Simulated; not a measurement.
# S6Tl4Sn2, a composed functional: a self-consistent calculation at fixed positions

Program: an electronic-structure code (development build), plane waves with its own PAW datasets. The cell is disordered. It was generated, and needn't be a real material.

## Input

Lengths are in Å, energies in eV and positions fractional. Keys for the starting density, mixing and convergence are left out.

```yaml
crystal:
  lattice:
    - [7.802434, 0.44337, -0.345011]
    - [-1.019218, 7.162636, 0.319047]
    - [0.090418, -0.011826, 6.334249]
  atoms:
    - { symbol: S, position: [0.404455, 0.778564, 0.376833] }
    - { symbol: S, position: [0.793083, 0.829744, 0.623121] }
    - { symbol: Tl, position: [0.506622, 0.194362, 0.03351] }
    - { symbol: Tl, position: [0.47458, 0.645473, 0.863847] }
    - { symbol: Tl, position: [0.067937, 0.550305, 0.517712] }
    - { symbol: Tl, position: [0.098261, 0.049396, 0.857214] }
    - { symbol: Sn, position: [0.383907, 0.264489, 0.525985] }
    - { symbol: Sn, position: [0.953266, 0.563342, 0.010994] }
    - { symbol: S, position: [0.762856, 0.220935, 0.656208] }
    - { symbol: S, position: [0.685228, 0.512626, 0.35323] }
    - { symbol: S, position: [0.735787, 0.879063, 0.180351] }
    - { symbol: S, position: [0.050809, 0.067278, 0.343013] }
kpoints:
  mp_grid: { grid: [3, 3, 3], shift: [0.5, 0.0, 0.5] }
magnetization:
  spin_polarized: false
scf:
  occupations: { method: fermi_dirac }
  lower_state_search: "off"
hamiltonian:
  pseudopotentials: { kind: paw }
  xc: { exchange: { slater: 0.11, rpw86: 0.89 }, correlation: lyp }
basis:
  ecutwfc: 420
```

## Result

- Free energy: -63382.4814 eV per cell, -5281.8734 eV per atom (its zero depends on the PAW datasets)
- Energy extrapolated to zero smearing: -63382.3370 eV per cell
- Valence electrons: 116
- k-points at the start of the run: 14
- Spin: not polarised

Electrons near each atom are the smooth valence density's integral over a sphere (radii in Å: S 1.32, Tl 1.40, Sn 1.40). The spheres may overlap, only waves up to 11 Å⁻¹ are summed, and the values aren't ionic charges.

| Atom | Electrons |
|---|---|
| S 1 | 4.97 |
| S 2 | 4.96 |
| Tl 3 | 11.17 |
| Tl 4 | 11.14 |
| Tl 5 | 11.18 |
| Tl 6 | 11.15 |
| Sn 7 | 11.98 |
| Sn 8 | 11.95 |
| S 9 | 4.98 |
| S 10 | 5.00 |
| S 11 | 4.95 |
| S 12 | 4.99 |

Long-wave Fourier components of the smooth valence density, as its integral over the cell times exp(-iG·r), in electrons:

| h k l | d, Å | Re | Im |
|---|---|---|---|
| 1 0 0 | 7.791 | -0.42 | -1.68 |
| 0 1 0 | 7.210 | -7.71 | -2.71 |
| 0 0 1 | 6.327 | 0.23 | 8.25 |
| 1 -1 0 | 5.532 | 6.65 | -11.9 |
| 1 1 0 | 5.080 | -10.1 | 6.53 |
| 1 0 -1 | 4.977 | -6.62 | 4.93 |
| 1 0 1 | 4.849 | 3.68 | 8.56 |
| 0 1 1 | 4.847 | 6.39 | 4.98 |
| 0 1 -1 | 4.669 | 3.03 | 4.27 |
| 1 -1 -1 | 4.267 | 2.18 | -11.6 |
| 1 -1 1 | 4.069 | -6.21 | 0.72 |
| 1 1 1 | 3.979 | 5.05 | 0.01 |
| 1 1 -1 | 3.944 | 0.07 | -15.5 |
| 2 0 0 | 3.895 | 25.9 | 2.84 |

This state isn't known to be the ground state.
